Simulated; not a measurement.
# LiIrF6, PBEsol with spin-orbit coupling: a self-consistent calculation at fixed positions

Program: an electronic-structure code (development build), plane waves with its own PAW datasets. The cell is a known structure type with other elements put in, at an estimated volume. It was generated, and needn't be a real material.

## Input

Lengths are in Å, energies in eV and positions fractional. Keys for the starting density, mixing and convergence are left out.

```yaml
crystal:
  lattice:
    - [2.534477, 4.389839, 0.0]
    - [-2.534477, 4.389839, 0.0]
    - [0.0, -2.926559, 4.56351]
  atoms:
    - { symbol: Li, position: [0.5, 0.5, 0.5] }
    - { symbol: Ir, position: [0.0, 0.0, 0.0], spin: 1, spin_axis: [0.0, -0.53983, 0.84178] }
    - { symbol: F, position: [0.2352, 0.8902, 0.7615] }
    - { symbol: F, position: [0.6361, 0.2352, 0.7615] }
    - { symbol: F, position: [0.8902, 0.6361, 0.7615] }
    - { symbol: F, position: [0.7648, 0.1098, 0.2385] }
    - { symbol: F, position: [0.3639, 0.7648, 0.2385] }
    - { symbol: F, position: [0.1098, 0.3639, 0.2385] }
kpoints:
  mp_grid: { grid: [4, 4, 4], shift: [0.0, 0.0, 0.0] }
magnetization:
  noncollinear: true
  spin_orbit: true
scf:
  occupations: { method: fermi_dirac }
hamiltonian:
  pseudopotentials: { kind: paw_fr }
  xc: pbesol
basis:
  ecutwfc: 420
```

## Result

- Free energy: -16834.7364 eV per cell, -2104.3420 eV per atom (its zero depends on the PAW datasets)
- Energy extrapolated to zero smearing: -16834.6961 eV per cell
- Valence electrons: 62
- k-points at the start of the run: 36
- Spin: spinor wavefunctions
- Total spin moment of the cell: about (0.0, 0.0, 1.2) μB

Electrons near each atom are the smooth valence density's integral over a sphere (radii in Å: Li 1.40, Ir 1.40, F 0.96). The spheres may overlap, only waves up to 11 Å⁻¹ are summed, and the values aren't ionic charges. The spin moments are the program's own, under a smooth weight round each atom that overlaps its neighbours', so an atom can show some of a neighbour's spin and they needn't add up to the total.

| Atom | Electrons | Spin moment (x, y, z), μB |
|---|---|---|
| Li 1 | 3.16 | 0.00, 0.00, 0.01 |
| Ir 2 | 17.05 | 0.00, -0.01, 0.65 |
| F 3 | 6.72 | 0.01, 0.01, 0.13 |
| F 4 | 6.72 | -0.01, 0.00, 0.13 |
| F 5 | 6.72 | 0.01, -0.01, 0.13 |
| F 6 | 6.72 | 0.01, 0.01, 0.13 |
| F 7 | 6.72 | -0.01, 0.00, 0.13 |
| F 8 | 6.72 | 0.01, -0.01, 0.13 |

Long-wave Fourier components of the smooth valence density, as its integral over the cell times exp(-iG·r), in electrons:

| h k l | d, Å | Re | Im |
|---|---|---|---|
| 0 0 1 | 4.564 | 13.3 | 0.00 |
| 0 1 0 | 4.180 | 12.6 | 0.00 |
| 1 0 0 | 4.180 | 12.6 | 0.00 |
| 1 1 -1 | 4.180 | 12.6 | 0.00 |
| 0 1 -1 | 3.695 | 18.1 | 0.00 |
| 1 0 -1 | 3.695 | 18.1 | 0.00 |
| 1 1 0 | 3.695 | 18.1 | 0.00 |
| 0 1 1 | 2.699 | 6.49 | 0.00 |
| 1 0 1 | 2.699 | 6.49 | 0.00 |
| 1 1 -2 | 2.699 | 6.49 | 0.00 |
| 1 -1 0 | 2.534 | -3.91 | 0.00 |
| 1 2 -1 | 2.534 | -3.91 | 0.00 |
| 2 1 -1 | 2.534 | -3.91 | 0.00 |
| 0 1 -2 | 2.323 | 4.24 | 0.00 |

This state isn't known to be the ground state.
